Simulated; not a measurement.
# Pb2Ti2O6, r2SCAN +U: a self-consistent calculation at fixed positions

Program: an electronic-structure code (development build), plane waves with its own PAW datasets. The cell matches entry 2107525 of the Crystallography Open Database, at 0.975 times its volume per atom.

## Input

Lengths are in Å, energies in eV and positions fractional. Keys for the starting density, mixing and convergence are left out.

```yaml
crystal:
  lattice:
    - [3.9001823, 0.0, 0.0]
    - [0.0, 7.80036459, 0.0]
    - [0.0, 0.0, 4.03343035]
  atoms:
    - { symbol: Pb, position: [0.0, 0.0, 0.0] }
    - { symbol: Pb, position: [0.0, 0.5, 0.0] }
    - { symbol: Ti, position: [0.5, 0.25, 0.5284] }
    - { symbol: Ti, position: [0.5, 0.75, 0.5284] }
    - { symbol: O, position: [0.5, 0.25, 0.084] }
    - { symbol: O, position: [0.5, 0.75, 0.084] }
    - { symbol: O, position: [0.5, 0.0, 0.582] }
    - { symbol: O, position: [0.5, 0.5, 0.582] }
    - { symbol: O, position: [0.0, 0.25, 0.582] }
    - { symbol: O, position: [0.0, 0.75, 0.582] }
kpoints:
  mp_grid: { grid: [5, 3, 5], shift: [0.5, 0.5, 0.0] }
magnetization:
  spin_polarized: true
scf:
  occupations: { method: methfessel_paxton, width: 0.0104 }
hamiltonian:
  pseudopotentials: { kind: paw }
  xc: r2scan
  hubbard:
    projectors: all-electron-ortho-atomic
    sites: [{ species: Ti, l: d, u_eff: 4.57 }]
basis:
  ecutwfc: 500
```

## Result

- Free energy: -32264.0708 eV per cell, -3226.4071 eV per atom (its zero depends on the PAW datasets)
- Energy extrapolated to zero smearing: -32264.0708 eV per cell
- Valence electrons: 88
- k-points at the start of the run: 18
- Spin: collinear, with every site's spin moment under 0.01 μB

Electrons near each atom are the smooth valence density's integral over a sphere (radii in Å: Pb 1.40, Ti 1.40, O 0.95). The spheres may overlap, only waves up to 11 Å⁻¹ are summed, and the values aren't ionic charges.

| Atom | Electrons |
|---|---|
| Pb 1 | 11.81 |
| Pb 2 | 11.81 |
| Ti 3 | 11.94 |
| Ti 4 | 11.94 |
| O 5 | 5.77 |
| O 6 | 5.77 |
| O 7 | 5.78 |
| O 8 | 5.78 |
| O 9 | 5.78 |
| O 10 | 5.78 |

Long-wave Fourier components of the smooth valence density, as its integral over the cell times exp(-iG·r), in electrons:

| h k l | d, Å | Re | Im |
|---|---|---|---|
| 0 0 1 | 4.033 | -7.04 | 7.92 |
| 1 0 0 | 3.900 | -8.53 | 0.00 |
| 0 2 0 | 3.900 | -8.53 | 0.00 |
| 1 0 1 | 2.804 | 19.6 | 1.99 |
| 1 0 -1 | 2.804 | 19.6 | -1.99 |
| 0 2 1 | 2.804 | 19.6 | 1.99 |
| 0 2 -1 | 2.804 | 19.6 | -1.99 |
| 1 2 0 | 2.758 | 18.2 | 0.00 |
| 1 -2 0 | 2.758 | 18.2 | 0.00 |
| 1 2 1 | 2.277 | 18.6 | -8.89 |
| 1 2 -1 | 2.277 | 18.6 | 8.89 |
| 1 -2 1 | 2.277 | 18.6 | -8.89 |
| 1 -2 -1 | 2.277 | 18.6 | 8.89 |
| 0 0 2 | 2.017 | 27.1 | -19.5 |

This state isn't known to be the ground state.
